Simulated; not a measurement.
# FRb, a composed functional: a self-consistent calculation at fixed positions

Program: an electronic-structure code (development build), plane waves with its own PAW datasets. The system is an isolated atom, molecule or cluster in a periodic box.

## Input

Lengths are in Å, energies in eV and positions fractional. Keys for the starting density, mixing and convergence are left out.

```yaml
crystal:
  lattice:
    - [10.272626, 0.0, 0.0]
    - [0.0, 11.37621, 0.0]
    - [0.0, 0.0, 13.321124]
  atoms:
    - { symbol: F, position: [0.039238, 0.350808, 0.200837] }
    - { symbol: Rb, position: [0.070832, 0.287763, 0.392976] }
kpoints:
  mp_grid: { grid: [1, 1, 1], shift: [0.0, 0.0, 0.0] }
magnetization:
  spin_polarized: false
scf:
  occupations: { method: cold, width: 0.0811 }
  lower_state_search: "off"
hamiltonian:
  pseudopotentials: { kind: paw }
  xc: { exchange: { rpbe: 0.74, b88: 0.26 }, correlation: vwn5 }
basis:
  ecutwfc: 420
```

## Result

- Free energy: -4138.8262 eV per cell, -2069.4131 eV per atom (its zero depends on the PAW datasets)
- Energy extrapolated to zero smearing: -4138.8262 eV per cell
- Valence electrons: 16
- k-points at the start of the run: 1
- Spin: not polarised

Electrons near each atom are the smooth valence density's integral over a sphere (radii in Å: F 0.96, Rb 1.40). The spheres may overlap, only waves up to 11 Å⁻¹ are summed, and the values aren't ionic charges.

| Atom | Electrons |
|---|---|
| F 1 | 6.62 |
| Rb 2 | 7.43 |

Long-wave Fourier components of the smooth valence density, as its integral over the cell times exp(-iG·r), in electrons:

| h k l | d, Å | Re | Im |
|---|---|---|---|
| 0 0 1 | 13.321 | -3.85 | -12.2 |
| 0 1 0 | 11.376 | -6.33 | -13.7 |
| 1 0 0 | 10.273 | 14.3 | -5.17 |
| 0 1 1 | 8.651 | -10.2 | 9.22 |
| 0 1 -1 | 8.651 | 10.3 | -1.41 |
| 1 0 1 | 8.135 | -6.80 | -9.07 |
| 1 0 -1 | 8.135 | 0.63 | 13.0 |
| 1 1 0 | 7.624 | -10.3 | -10.4 |
| 1 -1 0 | 7.624 | -1.25 | 14.0 |
| 0 0 2 | 6.661 | -4.30 | 2.70 |
| 1 1 1 | 6.617 | -5.99 | 11.0 |
| 1 1 -1 | 6.617 | 9.64 | -5.16 |
| 1 -1 1 | 6.617 | 8.71 | -1.73 |
| 1 -1 -1 | 6.617 | -12.7 | -5.11 |

This state isn't known to be the ground state.
